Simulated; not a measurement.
# CH4, revPBE: a self-consistent calculation at fixed positions

Program: an electronic-structure code (development build), plane waves with its own PAW datasets. The system is an isolated atom, molecule or cluster in a periodic box.

## Input

Lengths are in Å, energies in eV and positions fractional. Keys for the starting density, mixing and convergence are left out.

```yaml
crystal:
  lattice:
    - [10.908385, 0.0, 0.0]
    - [0.0, 10.750842, 0.0]
    - [0.0, 0.0, 10.709449]
  atoms:
    - { symbol: C, position: [0.493978792, 0.476914063, 0.481484773] }
    - { symbol: H, position: [0.579849313, 0.471682334, 0.434028954] }
    - { symbol: H, position: [0.466925104, 0.573692407, 0.498396388] }
    - { symbol: H, position: [0.420150687, 0.426307593, 0.427955309] }
    - { symbol: H, position: [0.505672208, 0.430973346, 0.572044691] }
kpoints:
  mp_grid: { grid: [1, 1, 1], shift: [0.0, 0.0, 0.0] }
magnetization:
  spin_polarized: false
scf:
  occupations: { method: fermi_dirac }
  lower_state_search: "off"
hamiltonian:
  pseudopotentials: { kind: paw }
  xc: revpbe
basis:
  ecutwfc: 420
```

## Result

- Free energy: -317.1560 eV per cell, -63.4312 eV per atom (its zero depends on the PAW datasets)
- Energy extrapolated to zero smearing: -317.1560 eV per cell
- Valence electrons: 8
- k-points at the start of the run: 1
- Spin: not polarised

Electrons near each atom are the smooth valence density's integral over a sphere (radii in Å: C 1.06, H 0.66). The spheres may overlap, only waves up to 11 Å⁻¹ are summed, and the values aren't ionic charges.

| Atom | Electrons |
|---|---|
| C 1 | 4.57 |
| H 2 | 0.90 |
| H 3 | 0.87 |
| H 4 | 0.83 |
| H 5 | 0.87 |

Long-wave Fourier components of the smooth valence density, as its integral over the cell times exp(-iG·r), in electrons:

| h k l | d, Å | Re | Im |
|---|---|---|---|
| 1 0 0 | 10.908 | -7.46 | -0.31 |
| 0 1 0 | 10.751 | -7.36 | -1.13 |
| 0 0 1 | 10.709 | -7.40 | -0.84 |
| 1 1 0 | 7.657 | 6.83 | 1.28 |
| 1 -1 0 | 7.657 | 6.91 | -0.78 |
| 1 0 1 | 7.642 | 6.86 | 1.02 |
| 1 0 -1 | 7.642 | 6.95 | -0.43 |
| 0 1 1 | 7.587 | 6.69 | 1.79 |
| 0 1 -1 | 7.587 | 6.95 | 0.20 |
| 1 1 1 | 6.229 | -6.21 | -1.78 |
| 1 1 -1 | 6.229 | -6.47 | -0.51 |
| 1 -1 1 | 6.229 | -6.48 | -0.07 |
| 1 -1 -1 | 6.229 | -6.33 | 1.42 |
| 2 0 0 | 5.454 | 6.05 | 0.54 |

This state isn't known to be the ground state.
